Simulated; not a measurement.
# Co, PBE: a self-consistent calculation at fixed positions

Program: an electronic-structure code (development build), plane waves with its own PAW datasets. The system is an isolated atom, molecule or cluster in a periodic box.

## Input

Lengths are in Å, energies in eV and positions fractional. Keys for the starting density, mixing and convergence are left out.

```yaml
crystal:
  lattice:
    - [6.447156, 0.0, 0.0]
    - [0.0, 7.554652, 0.0]
    - [0.0, 0.0, 5.91997]
  atoms:
    - { symbol: Co, position: [0.771277, 0.669745, 0.342863] }
kpoints:
  mp_grid: { grid: [1, 1, 1], shift: [0.0, 0.0, 0.0] }
magnetization:
  spin_polarized: false
scf:
  occupations: { method: fermi_dirac }
  lower_state_search: "off"
hamiltonian:
  pseudopotentials: { kind: paw }
  xc: pbe
basis:
  ecutwfc: 420
```

## Result

- Free energy: -5119.9576 eV per cell, -5119.9576 eV per atom (its zero depends on the PAW datasets)
- Energy extrapolated to zero smearing: -5119.6302 eV per cell
- Valence electrons: 17
- k-points at the start of the run: 1
- Spin: not polarised

Electrons near each atom are the smooth valence density's integral over a sphere (radii in Å: Co 1.39). The spheres may overlap, only waves up to 11 Å⁻¹ are summed, and the values aren't ionic charges.

| Atom | Electrons |
|---|---|
| Co 1 | 15.72 |

Long-wave Fourier components of the smooth valence density, as its integral over the cell times exp(-iG·r), in electrons:

| h k l | d, Å | Re | Im |
|---|---|---|---|
| 0 1 0 | 7.555 | -7.73 | 14.0 |
| 1 0 0 | 6.447 | 2.08 | 15.5 |
| 0 0 1 | 5.920 | -8.48 | -12.9 |
| 1 1 0 | 4.904 | -13.9 | -5.38 |
| 1 -1 0 | 4.904 | 11.9 | -8.85 |
| 0 1 1 | 4.660 | 14.6 | -1.16 |
| 0 1 -1 | 4.660 | -6.81 | -13.0 |
| 1 0 1 | 4.361 | 10.9 | -9.46 |
| 1 0 -1 | 4.361 | -13.0 | -6.26 |
| 0 2 0 | 3.777 | -7.38 | -11.7 |
| 1 1 1 | 3.777 | 2.91 | 13.5 |
| 1 1 -1 | 3.777 | 11.2 | -7.97 |
| 1 -1 1 | 3.777 | -13.0 | -4.72 |
| 1 -1 -1 | 3.777 | 0.75 | 13.8 |

This state isn't known to be the ground state.
